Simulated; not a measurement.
# Pb2Ga4O14Ag6B2, r2SCAN: a self-consistent calculation at fixed positions

Program: an electronic-structure code (development build), plane waves with its own PAW datasets. The cell is a stack of two films. It was generated, and needn't be a real material.

## Input

Lengths are in Å, energies in eV and positions fractional. Keys for the starting density, mixing and convergence are left out.

```yaml
crystal:
  lattice:
    - [5.671054, -0.034269, 0.076078]
    - [2.636135, 4.926767, 0.04772]
    - [0.214155, 0.037384, 15.642424]
  atoms:
    - { symbol: Pb, position: [0.589472, 0.658737, 0.448091] }
    - { symbol: Pb, position: [0.641447, 0.556027, 0.193571] }
    - { symbol: Ga, position: [0.918097, 0.950407, 0.044157] }
    - { symbol: Ga, position: [0.258245, 0.246758, 0.10296] }
    - { symbol: Ga, position: [0.908792, 0.924955, 0.34385] }
    - { symbol: Ga, position: [0.255632, 0.266544, 0.297509] }
    - { symbol: O, position: [0.234512, 0.974616, 0.052108] }
    - { symbol: O, position: [0.623594, 0.209039, 0.104535] }
    - { symbol: O, position: [0.25382, 0.946876, 0.355417] }
    - { symbol: O, position: [0.623175, 0.216072, 0.296338] }
    - { symbol: O, position: [0.949781, 0.611032, 0.079374] }
    - { symbol: O, position: [0.939487, 0.605772, 0.31833] }
    - { symbol: O, position: [0.741652, 0.995693, 0.452694] }
    - { symbol: O, position: [0.115958, 0.228195, 0.191704] }
    - { symbol: Ag, position: [0.350616, 0.979027, 0.700582] }
    - { symbol: Ag, position: [0.13006, 0.213535, 0.925974] }
    - { symbol: Ag, position: [0.872404, 0.473147, 0.708663] }
    - { symbol: Ag, position: [0.658434, 0.668852, 0.930154] }
    - { symbol: Ag, position: [0.946275, 0.902914, 0.600649] }
    - { symbol: Ag, position: [0.758738, 0.079763, 0.81992] }
    - { symbol: B, position: [0.431093, 0.400457, 0.594755] }
    - { symbol: B, position: [0.243504, 0.59147, 0.821106] }
    - { symbol: O, position: [0.69636, 0.261654, 0.627635] }
    - { symbol: O, position: [0.494342, 0.464335, 0.846433] }
    - { symbol: O, position: [0.327886, 0.619868, 0.562744] }
    - { symbol: O, position: [0.1492, 0.843628, 0.7863] }
    - { symbol: O, position: [0.309672, 0.234453, 0.595428] }
    - { symbol: O, position: [0.110705, 0.461255, 0.819021] }
kpoints:
  mp_grid: { grid: [4, 4, 2], shift: [0.5, 0.0, 0.5] }
magnetization:
  spin_polarized: false
scf:
  occupations: { method: fermi_dirac }
  lower_state_search: "off"
hamiltonian:
  pseudopotentials: { kind: paw }
  xc: r2scan
total_charge: -1
basis:
  ecutwfc: 500
```

## Result

- Free energy: -92886.1421 eV per cell, -3317.3622 eV per atom (its zero depends on the PAW datasets)
- Energy extrapolated to zero smearing: -92886.0620 eV per cell
- Valence electrons: 285
- k-points at the start of the run: 16
- Spin: not polarised

Electrons near each atom are the smooth valence density's integral over a sphere (radii in Å: Pb 1.40, Ga 1.40, O 0.95, Ag 1.40, B 1.15). The spheres may overlap, only waves up to 11 Å⁻¹ are summed, and the values aren't ionic charges.

| Atom | Electrons |
|---|---|
| Pb 1 | 11.83 |
| Pb 2 | 11.79 |
| Ga 3 | 12.67 |
| Ga 4 | 13.78 |
| Ga 5 | 13.17 |
| Ga 6 | 12.52 |
| O 7 | 5.75 |
| O 8 | 5.69 |
| O 9 | 5.65 |
| O 10 | 5.70 |
| O 11 | 5.66 |
| O 12 | 5.76 |
| O 13 | 5.60 |
| O 14 | 5.91 |
| Ag 15 | 18.10 |
| Ag 16 | 18.04 |
| Ag 17 | 17.96 |
| Ag 18 | 17.91 |
| Ag 19 | 18.30 |
| Ag 20 | 18.22 |
| B 21 | 6.01 |
| B 22 | 6.16 |
| O 23 | 5.87 |
| O 24 | 5.94 |
| O 25 | 6.08 |
| O 26 | 5.92 |
| O 27 | 5.81 |
| O 28 | 5.99 |

Long-wave Fourier components of the smooth valence density, as its integral over the cell times exp(-iG·r), in electrons:

| h k l | d, Å | Re | Im |
|---|---|---|---|
| 0 0 1 | 15.638 | 15.0 | 27.8 |
| 0 0 2 | 7.819 | -20.2 | 0.15 |
| 0 0 3 | 5.213 | 23.3 | 1.62 |
| 1 0 0 | 5.016 | 22.6 | 12.0 |
| 0 1 0 | 4.943 | 22.9 | -13.3 |
| 1 1 0 | 4.819 | -12.7 | -13.7 |
| 1 0 1 | 4.806 | 2.74 | 1.38 |
| 1 0 -1 | 4.746 | 15.1 | -9.73 |
| 0 1 1 | 4.720 | -13.1 | -15.7 |
| 0 1 -1 | 4.706 | -0.44 | -26.2 |
| 1 1 1 | 4.638 | -8.04 | -10.2 |
| 1 1 -1 | 4.572 | -27.3 | -30.7 |
| 1 0 2 | 4.264 | -16.3 | -0.80 |
| 0 1 2 | 4.187 | -0.86 | 20.5 |

This state isn't known to be the ground state.
